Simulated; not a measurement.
# Y4Cu4MgNi, r2SCAN: a self-consistent calculation at fixed positions

Program: an electronic-structure code (development build), plane waves with its own PAW datasets. The cell is a crystal's, with a point defect. It was generated, and needn't be a real material.

## Input

Lengths are in Å, energies in eV and positions fractional. Keys for the starting density, mixing and convergence are left out.

```yaml
crystal:
  lattice:
    - [7.677479, 0.068947, 0.134752]
    - [0.068947, 7.648107, 0.065878]
    - [0.066098, 0.032314, 3.792652]
  atoms:
    - { symbol: "Y", position: [0.169056, 0.699711, 0.476423] }
    - { symbol: "Y", position: [0.311218, 0.165885, 0.588551] }
    - { symbol: "Y", position: [0.831188, 0.300731, 0.479759] }
    - { symbol: "Y", position: [0.691434, 0.849906, 0.481407] }
    - { symbol: Cu, position: [0.381265, 0.871765, 0.019314] }
    - { symbol: Cu, position: [0.167731, 0.359873, 0.008433] }
    - { symbol: Cu, position: [0.639987, 0.123116, 0.993949] }
    - { symbol: Cu, position: [0.879267, 0.645128, 0.00282] }
    - { symbol: Mg, position: [0.007074, 0.983247, 0.036575] }
    - { symbol: Ni, position: [0.50465, 0.50444, 0.99481] }
kpoints:
  mp_grid: { grid: [3, 3, 5], shift: [0.5, 0.5, 0.5] }
magnetization:
  spin_polarized: false
scf:
  occupations: { method: fermi_dirac }
  lower_state_search: "off"
hamiltonian:
  pseudopotentials: { kind: paw }
  xc: r2scan
basis:
  ecutwfc: 500
```

## Result

- Free energy: -49735.1852 eV per cell, -4973.5185 eV per atom (its zero depends on the PAW datasets)
- Energy extrapolated to zero smearing: -49735.0584 eV per cell
- Valence electrons: 148
- k-points at the start of the run: 23
- Spin: not polarised

Electrons near each atom are the smooth valence density's integral over a sphere (radii in Å: Y 1.40, Cu 1.40, Mg 1.40, Ni 1.38). The spheres may overlap, only waves up to 11 Å⁻¹ are summed, and the values aren't ionic charges.

| Atom | Electrons |
|---|---|
| Y 1 | 8.81 |
| Y 2 | 8.87 |
| Y 3 | 8.74 |
| Y 4 | 8.81 |
| Cu 5 | 18.53 |
| Cu 6 | 18.53 |
| Cu 7 | 18.57 |
| Cu 8 | 18.47 |
| Mg 9 | 9.05 |
| Ni 10 | 17.08 |

Long-wave Fourier components of the smooth valence density, as its integral over the cell times exp(-iG·r), in electrons:

| h k l | d, Å | Re | Im |
|---|---|---|---|
| 1 0 0 | 7.673 | -8.34 | -1.50 |
| 0 1 0 | 7.646 | -0.52 | 1.72 |
| 1 1 0 | 5.464 | -13.1 | 6.16 |
| 1 -1 0 | 5.369 | -8.31 | 0.87 |
| 2 0 0 | 3.837 | -2.83 | 1.07 |
| 0 2 0 | 3.823 | -0.52 | 1.57 |
| 0 0 1 | 3.791 | 61.4 | -2.85 |
| 2 1 0 | 3.454 | -34.1 | 9.70 |
| 1 0 1 | 3.446 | -9.98 | -5.61 |
| 1 2 0 | 3.446 | 15.5 | -0.80 |
| 0 1 1 | 3.419 | -2.24 | 0.65 |
| 2 -1 0 | 3.405 | 21.0 | -12.2 |
| 1 -2 0 | 3.398 | -43.6 | 4.25 |
| 0 1 -1 | 3.374 | -12.0 | 2.06 |

This state isn't known to be the ground state.
